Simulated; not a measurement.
# Ru2Al2Br8, a composed functional +U: a self-consistent calculation at fixed positions

Program: an electronic-structure code (development build), plane waves with its own PAW datasets. The cell is a known structure type with other elements put in, at an estimated volume. It was generated, and needn't be a real material.

## Input

Lengths are in Å, energies in eV and positions fractional. Keys for the starting density, mixing and convergence are left out.

```yaml
crystal:
  lattice:
    - [5.715752, 0.0, 0.0]
    - [0.0, 5.715752, 0.0]
    - [0.0, 0.0, 10.574356]
  atoms:
    - { symbol: Ru, position: [0.5, 0.5, 0.5] }
    - { symbol: Ru, position: [0.5, 0.5, 0.0] }
    - { symbol: Al, position: [0.5, 0.0, 0.25] }
    - { symbol: Al, position: [0.0, 0.5, 0.75] }
    - { symbol: Br, position: [0.74091, 0.22883, 0.37257] }
    - { symbol: Br, position: [0.22883, 0.25909, 0.62743] }
    - { symbol: Br, position: [0.25909, 0.77117, 0.37257] }
    - { symbol: Br, position: [0.77117, 0.74091, 0.62743] }
    - { symbol: Br, position: [0.74091, 0.77117, 0.12743] }
    - { symbol: Br, position: [0.22883, 0.74091, 0.87257] }
    - { symbol: Br, position: [0.25909, 0.22883, 0.12743] }
    - { symbol: Br, position: [0.77117, 0.25909, 0.87257] }
kpoints:
  mp_grid: { grid: [3, 3, 2], shift: [0.5, 0.5, 0.5] }
magnetization:
  spin_polarized: false
scf:
  occupations: { method: fermi_dirac }
  lower_state_search: "off"
hamiltonian:
  pseudopotentials: { kind: paw }
  xc: { exchange: slater, correlation: lyp }
  hubbard:
    projectors: all-electron-ortho-atomic
    sites: [{ species: Ru, l: d, u_eff: 2.65 }]
basis:
  ecutwfc: 420
```

## Result

- Free energy: -33643.4268 eV per cell, -2803.6189 eV per atom (its zero depends on the PAW datasets)
- Energy extrapolated to zero smearing: -33643.2349 eV per cell
- Valence electrons: 94
- k-points at the start of the run: 3
- Spin: not polarised

Electrons near each atom are the smooth valence density's integral over a sphere (radii in Å: Ru 1.40, Al 1.40, Br 1.40). The spheres may overlap, only waves up to 11 Å⁻¹ are summed, and the values aren't ionic charges.

| Atom | Electrons |
|---|---|
| Ru 1 | 15.07 |
| Ru 2 | 15.07 |
| Al 3 | 2.54 |
| Al 4 | 2.54 |
| Br 5 | 6.15 |
| Br 6 | 6.15 |
| Br 7 | 6.15 |
| Br 8 | 6.15 |
| Br 9 | 6.15 |
| Br 10 | 6.15 |
| Br 11 | 6.15 |
| Br 12 | 6.15 |

Eigenvalues of the Hubbard occupation matrices (for one spin):

- Ru 1 4d: 0.30 0.74 0.74 0.97 0.97
- Ru 2 4d: 0.30 0.74 0.74 0.97 0.97

Long-wave Fourier components of the smooth valence density, as its integral over the cell times exp(-iG·r), in electrons:

| h k l | d, Å | Re | Im |
|---|---|---|---|
| 0 1 0 | 5.716 | -25.8 | 0.00 |
| 1 0 0 | 5.716 | -25.8 | 0.00 |
| 0 0 2 | 5.287 | 22.1 | 0.00 |
| 0 1 1 | 5.028 | 0.00 | -5.80 |
| 0 1 -1 | 5.028 | 0.00 | 5.80 |
| 1 0 1 | 5.028 | 0.00 | 5.80 |
| 1 0 -1 | 5.028 | 0.00 | -5.80 |
| 1 1 0 | 4.042 | 21.6 | 0.00 |
| 1 -1 0 | 4.042 | 21.6 | 0.00 |
| 0 1 2 | 3.881 | -23.2 | 0.00 |
| 0 1 -2 | 3.881 | -23.2 | 0.00 |
| 1 0 2 | 3.881 | -23.2 | 0.00 |
| 1 0 -2 | 3.881 | -23.2 | 0.00 |
| 1 1 2 | 3.211 | 21.6 | 25.0 |

This state isn't known to be the ground state.
